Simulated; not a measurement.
# N2Ti2Cl2, a composed functional: a self-consistent calculation at fixed positions

Program: an electronic-structure code (development build), plane waves with its own PAW datasets. The cell is a known structure type with other elements put in, at an estimated volume. It was generated, and needn't be a real material.

## Input

Lengths are in Å, energies in eV and positions fractional. Keys for the starting density, mixing and convergence are left out.

```yaml
crystal:
  lattice:
    - [3.5860958, 0.0, 0.0]
    - [0.0, 3.19845937, 0.0]
    - [0.0, 0.0, 8.14856441]
  atoms:
    - { symbol: "N", position: [0.0, 0.0, 0.97] }
    - { symbol: "N", position: [0.5, 0.5, 0.03] }
    - { symbol: Ti, position: [0.0, 0.5, 0.08], spin: 1.0 }
    - { symbol: Ti, position: [0.5, 0.0, 0.92], spin: 1.0 }
    - { symbol: Cl, position: [0.0, 0.0, 0.315] }
    - { symbol: Cl, position: [0.5, 0.5, 0.685] }
kpoints:
  mp_grid: { grid: [3, 3, 1], shift: [0, 0, 0] }
magnetization:
  spin_polarized: true
scf:
  occupations: { method: cold, width: 0.0239 }
hamiltonian:
  pseudopotentials: { kind: paw }
  xc:
    exchange: pbe
    correlation: pbe
    exx: [{ coeff: 0.231, omega: 0.881 }, { coeff: 0.079 }]
basis:
  ecutwfc: 420
```

## Result

The hybrid ran on the mesh above. Its free energy and density were then corrected to a 5×6×3 mesh, by adding the change that a PBE run showed between the two meshes.

- Free energy: -7934.0171 eV per cell, -1322.3362 eV per atom (its zero depends on the PAW datasets)
- Valence electrons: 48
- k-points at the start of the run: 4
- Spin: collinear, with every site's spin moment under 0.01 μB

Electrons near each atom are the smooth valence density's integral over a sphere (radii in Å: N 1.02, Ti 1.40, Cl 1.28). The spheres may overlap, only waves up to 11 Å⁻¹ are summed, and the values aren't ionic charges.

| Atom | Electrons |
|---|---|
| N 1 | 5.44 |
| N 2 | 5.44 |
| Ti 3 | 12.71 |
| Ti 4 | 12.71 |
| Cl 5 | 6.24 |
| Cl 6 | 6.24 |

Long-wave Fourier components of the smooth valence density, as its integral over the cell times exp(-iG·r), in electrons:

| h k l | d, Å | Re | Im |
|---|---|---|---|
| 0 0 1 | 8.149 | 23.4 | 0.00 |
| 0 0 2 | 4.074 | 10.5 | 0.00 |
| 1 0 1 | 3.282 | 0.00 | -13.2 |
| 1 0 -1 | 3.282 | 0.00 | 13.2 |
| 0 1 1 | 2.977 | 0.00 | 1.73 |
| 0 1 -1 | 2.977 | 0.00 | -1.73 |
| 0 0 3 | 2.716 | 12.1 | 0.00 |
| 1 0 2 | 2.692 | 0.00 | -4.63 |
| 1 0 -2 | 2.692 | 0.00 | 4.63 |
| 0 1 2 | 2.516 | 0.00 | 16.4 |
| 0 1 -2 | 2.516 | 0.00 | -16.4 |
| 1 1 0 | 2.387 | -1.45 | 0.00 |
| 1 -1 0 | 2.387 | -1.45 | 0.00 |
| 1 1 1 | 2.291 | -6.18 | 0.00 |

This state isn't known to be the ground state.
